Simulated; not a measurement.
# Tm2Sb2, PBE +U: a self-consistent calculation at fixed positions

Program: an electronic-structure code (development build), plane waves with its own PAW datasets. The cell is a known structure type with other elements put in, at an estimated volume. It was generated, and needn't be a real material.

## Input

Lengths are in Å, energies in eV and positions fractional. Keys for the starting density, mixing and convergence are left out.

```yaml
crystal:
  lattice:
    - [3.06963082, 3.06963082, 0.0]
    - [-3.06963082, 3.06963082, 0.0]
    - [0.0, 0.0, 6.13926164]
  atoms:
    - { symbol: Tm, position: [0.0, 0.0, 0.0], spin: 2.0 }
    - { symbol: Tm, position: [0.5, 0.5, 0.5], spin: 2.0 }
    - { symbol: Sb, position: [0.0, 0.0, 0.5] }
    - { symbol: Sb, position: [0.5, 0.5, 0.0] }
kpoints:
  mp_grid: { grid: [4, 4, 3], shift: [0.5, 0.5, 0.0] }
magnetization:
  spin_polarized: true
scf:
  occupations: { method: fermi_dirac }
hamiltonian:
  pseudopotentials: { kind: paw }
  xc: pbe
  hubbard:
    projectors: all-electron-ortho-atomic
    sites: [{ species: Tm, l: f, u_eff: 3.89 }]
basis:
  ecutwfc: 420
```

## Result

- Free energy: -38794.6479 eV per cell, -9698.6620 eV per atom (its zero depends on the PAW datasets)
- Energy extrapolated to zero smearing: -38794.5611 eV per cell
- Valence electrons: 76
- k-points at the start of the run: 24 (the crystal's symmetry wasn't imposed)
- Spin: collinear
- Total spin moment of the cell: about 3.3 μB

Electrons near each atom are the smooth valence density's integral over a sphere (radii in Å: Tm 1.40, Sb 1.40). The spheres may overlap, only waves up to 11 Å⁻¹ are summed, and the values aren't ionic charges. The spin moments are the program's own, from other spheres that don't overlap.

| Atom | Electrons | Spin moment, μB |
|---|---|---|
| Tm 1 | 20.75 | 1.61 |
| Tm 2 | 20.75 | 1.61 |
| Sb 3 | 13.23 | 0.01 |
| Sb 4 | 13.23 | 0.01 |

Long-wave Fourier components of the smooth valence density, as its integral over the cell times exp(-iG·r), in electrons:

| h k l | d, Å | Re | Im |
|---|---|---|---|
| 0 1 1 | 3.545 | 13.9 | 0.00 |
| 0 1 -1 | 3.545 | 13.9 | 0.00 |
| 1 0 1 | 3.545 | 13.9 | 0.00 |
| 1 0 -1 | 3.545 | 13.9 | 0.00 |
| 0 0 2 | 3.070 | 49.9 | 0.00 |
| 1 1 0 | 3.070 | 49.8 | 0.00 |
| 1 -1 0 | 3.070 | 49.8 | 0.00 |
| 0 2 0 | 2.171 | 37.8 | 0.00 |
| 1 1 2 | 2.171 | 37.8 | 0.00 |
| 1 1 -2 | 2.171 | 37.8 | 0.00 |
| 1 -1 2 | 2.171 | 37.8 | 0.00 |
| 1 -1 -2 | 2.171 | 37.8 | 0.00 |
| 2 0 0 | 2.171 | 37.8 | 0.00 |
| 0 1 3 | 1.851 | 10.9 | 0.00 |

This state isn't known to be the ground state. An open f shell has many self-consistent states, and a run often ends in a higher one.
